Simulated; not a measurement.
# Sr2As4Cu8, a composed functional: a self-consistent calculation at fixed positions

Program: an electronic-structure code (development build), plane waves with its own PAW datasets. The cell is disordered. It was generated, and needn't be a real material.

## Input

Lengths are in Å, energies in eV and positions fractional. Keys for the starting density, mixing and convergence are left out.

```yaml
crystal:
  lattice:
    - [6.574379, 0.073758, 0.373475]
    - [-1.521571, 6.856359, 1.205275]
    - [-0.733645, 0.323676, 5.616532]
  atoms:
    - { symbol: Sr, position: [0.154153, 0.758207, 0.531971] }
    - { symbol: Sr, position: [0.850985, 0.788683, 0.037174] }
    - { symbol: As, position: [0.407514, 0.097158, 0.791739] }
    - { symbol: As, position: [0.833175, 0.069881, 0.594397] }
    - { symbol: As, position: [0.591782, 0.790906, 0.539459] }
    - { symbol: As, position: [0.140915, 0.234783, 0.384257] }
    - { symbol: Cu, position: [0.455348, 0.475364, 0.42857] }
    - { symbol: Cu, position: [0.734284, 0.169266, 0.020302] }
    - { symbol: Cu, position: [0.428793, 0.804483, 0.127945] }
    - { symbol: Cu, position: [0.117846, 0.165731, 0.97532] }
    - { symbol: Cu, position: [0.763397, 0.507851, 0.726241] }
    - { symbol: Cu, position: [0.812686, 0.394808, 0.343949] }
    - { symbol: Cu, position: [0.472429, 0.113104, 0.366508] }
    - { symbol: Cu, position: [0.089853, 0.496231, 0.017644] }
kpoints:
  mp_grid: { grid: [3, 3, 4], shift: [0.0, 0.5, 0.5] }
magnetization:
  spin_polarized: false
scf:
  occupations: { method: fermi_dirac, width: 0.0456 }
  lower_state_search: "off"
hamiltonian:
  pseudopotentials: { kind: paw }
  xc: { exchange: { rpw86: 0.62, pbe: 0.38 }, correlation: lyp }
basis:
  ecutwfc: 420
```

## Result

- Free energy: -79779.6525 eV per cell, -5698.5466 eV per atom (its zero depends on the PAW datasets)
- Energy extrapolated to zero smearing: -79779.6298 eV per cell
- Valence electrons: 232
- k-points at the start of the run: 18
- Spin: not polarised

Electrons near each atom are the smooth valence density's integral over a sphere (radii in Å: Sr 1.40, As 1.40, Cu 1.40). The spheres may overlap, only waves up to 11 Å⁻¹ are summed, and the values aren't ionic charges.

| Atom | Electrons |
|---|---|
| Sr 1 | 8.18 |
| Sr 2 | 8.21 |
| As 3 | 14.16 |
| As 4 | 14.34 |
| As 5 | 14.40 |
| As 6 | 14.32 |
| Cu 7 | 18.59 |
| Cu 8 | 18.54 |
| Cu 9 | 18.56 |
| Cu 10 | 18.61 |
| Cu 11 | 18.57 |
| Cu 12 | 18.67 |
| Cu 13 | 18.69 |
| Cu 14 | 18.58 |

Long-wave Fourier components of the smooth valence density, as its integral over the cell times exp(-iG·r), in electrons:

| h k l | d, Å | Re | Im |
|---|---|---|---|
| 0 1 0 | 6.786 | 0.41 | -37.0 |
| 1 0 0 | 6.460 | -14.0 | 15.7 |
| 0 0 1 | 5.492 | -5.60 | -17.4 |
| 1 -1 0 | 5.169 | -23.4 | 9.75 |
| 0 1 1 | 4.883 | 2.50 | 3.02 |
| 1 1 0 | 4.306 | -17.8 | -32.7 |
| 1 0 -1 | 4.237 | 47.0 | -25.2 |
| 1 -1 -1 | 4.218 | -39.6 | 0.12 |
| 1 0 1 | 4.133 | 16.9 | -0.68 |
| 0 1 -1 | 3.840 | 18.0 | -8.46 |
| 1 1 1 | 3.637 | -15.3 | -4.42 |
| 1 -1 1 | 3.431 | -7.33 | 28.3 |
| 0 2 0 | 3.393 | 4.54 | -25.5 |
| 0 2 1 | 3.259 | 9.45 | 4.28 |

This state isn't known to be the ground state.
